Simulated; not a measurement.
# ZnO4C4H4, r2SCAN: a self-consistent calculation at fixed positions

Program: an electronic-structure code (development build), plane waves with its own PAW datasets. The cell is disordered. It was generated, and needn't be a real material.

## Input

Lengths are in Å, energies in eV and positions fractional. Keys for the starting density, mixing and convergence are left out.

```yaml
crystal:
  lattice:
    - [4.852562, 1.121435, -0.006628]
    - [0.148142, 6.666089, 0.008232]
    - [0.181879, -0.570871, 4.69956]
  atoms:
    - { symbol: Zn, position: [0.833562, 0.388812, 0.45433] }
    - { symbol: O, position: [0.446228, 0.194901, 0.214554] }
    - { symbol: O, position: [0.368775, 0.855722, 0.411646] }
    - { symbol: C, position: [0.506891, 0.149365, 0.699096] }
    - { symbol: C, position: [0.169482, 0.457211, 0.934165] }
    - { symbol: H, position: [0.039727, 0.048448, 0.613053] }
    - { symbol: H, position: [0.25422, 0.507329, 0.357703] }
    - { symbol: H, position: [0.614601, 0.524864, 0.928473] }
    - { symbol: H, position: [0.866126, 0.289338, 0.937483] }
    - { symbol: C, position: [0.126335, 0.009929, 0.029921] }
    - { symbol: C, position: [0.02336, 0.74732, 0.651864] }
    - { symbol: O, position: [0.787992, 0.888516, 0.261637] }
    - { symbol: O, position: [0.568829, 0.815057, 0.849485] }
kpoints:
  mp_grid: { grid: [4, 3, 4], shift: [0.5, 0.0, 0.0] }
magnetization:
  spin_polarized: false
scf:
  occupations: { method: fermi_dirac }
  lower_state_search: "off"
hamiltonian:
  pseudopotentials: { kind: paw }
  xc: r2scan
basis:
  ecutwfc: 500
```

## Result

- Free energy: -6623.2647 eV per cell, -509.4819 eV per atom (its zero depends on the PAW datasets)
- Energy extrapolated to zero smearing: -6623.1468 eV per cell
- Valence electrons: 56
- k-points at the start of the run: 24
- Spin: not polarised

Electrons near each atom are the smooth valence density's integral over a sphere (radii in Å: Zn 1.40, O 0.95, C 1.06, H 0.66). The spheres may overlap, only waves up to 11 Å⁻¹ are summed, and the values aren't ionic charges.

| Atom | Electrons |
|---|---|
| Zn 1 | 10.57 |
| O 2 | 5.24 |
| O 3 | 5.18 |
| C 4 | 2.79 |
| C 5 | 2.90 |
| H 6 | 0.40 |
| H 7 | 0.41 |
| H 8 | 0.41 |
| H 9 | 0.45 |
| C 10 | 2.80 |
| C 11 | 2.85 |
| O 12 | 5.16 |
| O 13 | 5.18 |

Long-wave Fourier components of the smooth valence density, as its integral over the cell times exp(-iG·r), in electrons:

| h k l | d, Å | Re | Im |
|---|---|---|---|
| 0 1 0 | 6.411 | 4.64 | -0.34 |
| 1 0 0 | 4.823 | -2.90 | 5.36 |
| 0 0 1 | 4.701 | -6.72 | -5.30 |
| 1 1 0 | 4.420 | -6.78 | -5.09 |
| 0 1 -1 | 4.038 | 8.72 | 4.75 |
| 0 1 1 | 3.584 | 0.22 | -1.08 |
| 1 -1 0 | 3.461 | -9.34 | -2.69 |
| 1 0 1 | 3.435 | -1.76 | -5.63 |
| 1 1 -1 | 3.303 | -5.80 | 7.63 |
| 1 0 -1 | 3.301 | -5.14 | -6.28 |
| 0 2 0 | 3.206 | -3.23 | 16.1 |
| 1 1 1 | 3.143 | -2.22 | 7.64 |
| 1 2 0 | 3.043 | -1.68 | 3.43 |
| 1 -1 1 | 2.924 | 8.67 | 5.11 |

This state isn't known to be the ground state.
